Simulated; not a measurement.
# WHCl4Ru, r2SCAN +U: a self-consistent calculation at fixed positions

Program: an electronic-structure code (development build), plane waves with its own PAW datasets. The cell is a crystal's, with a point defect. It was generated, and needn't be a real material.

## Input

Lengths are in Å, energies in eV and positions fractional. Keys for the starting density, mixing and convergence are left out.

```yaml
crystal:
  lattice:
    - [0.080248, 0.035122, 3.97876]
    - [4.330466, -4.223254, 2.037273]
    - [4.2761, 4.249136, -1.866934]
  atoms:
    - { symbol: W, position: [0.03393, 0.010984, 0.975692], spin: 1.0 }
    - { symbol: H, position: [0.543932, 0.02509, 0.973931] }
    - { symbol: Cl, position: [0.393684, 0.773627, 0.3135] }
    - { symbol: Cl, position: [0.110358, 0.66734, 0.798622] }
    - { symbol: Cl, position: [0.818285, 0.203779, 0.652485] }
    - { symbol: Cl, position: [0.040555, 0.357747, 0.189222] }
    - { symbol: Ru, position: [0.656588, 0.687815, 0.078333], spin: -2.0 }
kpoints:
  mp_grid: { grid: [5, 3, 3], shift: [0.5, 0.0, 0.0] }
magnetization:
  spin_polarized: true
scf:
  occupations: { method: gaussian, width: 0.1282 }
hamiltonian:
  pseudopotentials: { kind: paw }
  xc: r2scan
  hubbard:
    sites: [{ species: W, l: d, u_eff: 1.13 }]
    projectors: all-electron-ortho-atomic
basis:
  ecutwfc: 500
```

## Result

- Free energy: -20637.8702 eV per cell, -2948.2672 eV per atom (its zero depends on the PAW datasets)
- Energy extrapolated to zero smearing: -20637.8697 eV per cell
- Valence electrons: 59
- k-points at the start of the run: 23
- Spin: collinear
- Total spin moment of the cell: about 1.0 μB

Electrons near each atom are the smooth valence density's integral over a sphere (radii in Å: W 1.40, H 0.66, Cl 1.28, Ru 1.40). The spheres may overlap, only waves up to 11 Å⁻¹ are summed, and the values aren't ionic charges. The spin moments are the program's own, from other spheres that don't overlap.

| Atom | Electrons | Spin moment, μB |
|---|---|---|
| W 1 | 12.43 | 0.81 |
| H 2 | 0.67 | -0.02 |
| Cl 3 | 6.63 | -0.02 |
| Cl 4 | 6.32 | 0.01 |
| Cl 5 | 6.29 | 0.05 |
| Cl 6 | 6.40 | -0.03 |
| Ru 7 | 15.61 | -0.61 |

Eigenvalues of the Hubbard occupation matrices (spin up; spin down):

- W 1 5d: 0.36 0.39 0.63 0.91 0.97; 0.12 0.18 0.31 0.33 0.42

Long-wave Fourier components of the smooth valence density, as its integral over the cell times exp(-iG·r), in electrons:

| h k l | d, Å | Re | Im |
|---|---|---|---|
| 0 0 1 | 6.065 | 22.8 | -5.05 |
| 0 1 0 | 6.032 | 3.16 | 12.4 |
| 0 1 1 | 4.301 | 9.62 | 14.8 |
| 0 1 -1 | 4.253 | -2.84 | 5.04 |
| 1 1 0 | 3.665 | 5.26 | -14.1 |
| 1 0 0 | 3.626 | 7.46 | 5.01 |
| 1 1 -1 | 3.578 | 11.1 | -17.6 |
| 1 0 -1 | 3.555 | 4.36 | -3.88 |
| 0 0 2 | 3.033 | 3.97 | -6.98 |
| 0 2 0 | 3.016 | -7.77 | -8.33 |
| 1 1 1 | 2.827 | -12.0 | 0.61 |
| 1 0 1 | 2.802 | 4.24 | 9.74 |
| 1 2 0 | 2.797 | 15.1 | -3.53 |
| 1 2 -1 | 2.752 | 4.45 | 7.02 |

This state isn't known to be the ground state.
